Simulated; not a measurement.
# VO2Li, B3LYP: a self-consistent calculation at fixed positions

Program: an electronic-structure code (development build), plane waves with its own PAW datasets. The cell is strained, with displaced atoms. It was generated, and needn't be a real material.

## Input

Lengths are in Å, energies in eV and positions fractional. Keys for the starting density, mixing and convergence are left out.

```yaml
crystal:
  lattice:
    - [2.787808, 0.029701, -0.039443]
    - [-1.368182, 2.487444, 0.032687]
    - [-1.453789, 0.845231, 4.778344]
  atoms:
    - { symbol: V, position: [0.503819, 0.51077, 0.489642], spin: 2.0 }
    - { symbol: O, position: [0.216782, 0.720899, 0.726164] }
    - { symbol: O, position: [0.762132, 0.226763, 0.284274] }
    - { symbol: Li, position: [0.03341, 0.015397, 0.01649] }
kpoints:
  mp_grid: { grid: [7, 7, 4], shift: [0, 0, 0] }
magnetization:
  spin_polarized: true
scf:
  occupations: { method: fermi_dirac }
hamiltonian:
  pseudopotentials: { kind: paw }
  xc: b3lyp
basis:
  ecutwfc: 420
```

## Result

- Free energy: -4266.1658 eV per cell, -1066.5414 eV per atom (its zero depends on the PAW datasets)
- Energy extrapolated to zero smearing: -4266.1658 eV per cell
- Valence electrons: 28
- k-points at the start of the run: 99
- Spin: collinear
- Total spin moment of the cell: about 2.0 μB

Electrons near each atom are the smooth valence density's integral over a sphere (radii in Å: V 1.40, O 0.95, Li 1.40). The spheres may overlap, only waves up to 11 Å⁻¹ are summed, and the values aren't ionic charges. The spin moments are the program's own, from other spheres that don't overlap.

| Atom | Electrons | Spin moment, μB |
|---|---|---|
| V 1 | 13.58 | 1.44 |
| O 2 | 5.86 | 0.05 |
| O 3 | 5.94 | 0.05 |
| Li 4 | 3.50 | 0.00 |

Long-wave Fourier components of the smooth valence density, as its integral over the cell times exp(-iG·r), in electrons:

| h k l | d, Å | Re | Im |
|---|---|---|---|
| 0 0 1 | 4.753 | -10.1 | -0.82 |
| 0 1 0 | 2.459 | -5.51 | 0.27 |
| 1 0 0 | 2.413 | -4.23 | -0.11 |
| 1 -1 -1 | 2.391 | -4.78 | 0.09 |
| 0 0 2 | 2.376 | 1.46 | 1.05 |
| 0 1 1 | 2.369 | 1.12 | -1.34 |
| 1 0 -1 | 2.337 | 0.97 | -1.53 |
| 1 -1 0 | 2.265 | 1.06 | 0.81 |
| 0 1 -1 | 2.037 | 13.5 | 0.46 |
| 1 -1 -2 | 2.027 | 13.5 | -0.56 |
| 1 0 1 | 2.004 | 13.1 | -0.02 |
| 0 1 2 | 1.891 | -1.92 | -0.55 |
| 1 0 -2 | 1.880 | -2.66 | 0.98 |
| 1 -1 1 | 1.815 | -2.14 | -1.06 |

This state isn't known to be the ground state. A hybrid can settle in a wrong state on a partly filled d or f shell, so these values are doubtful.
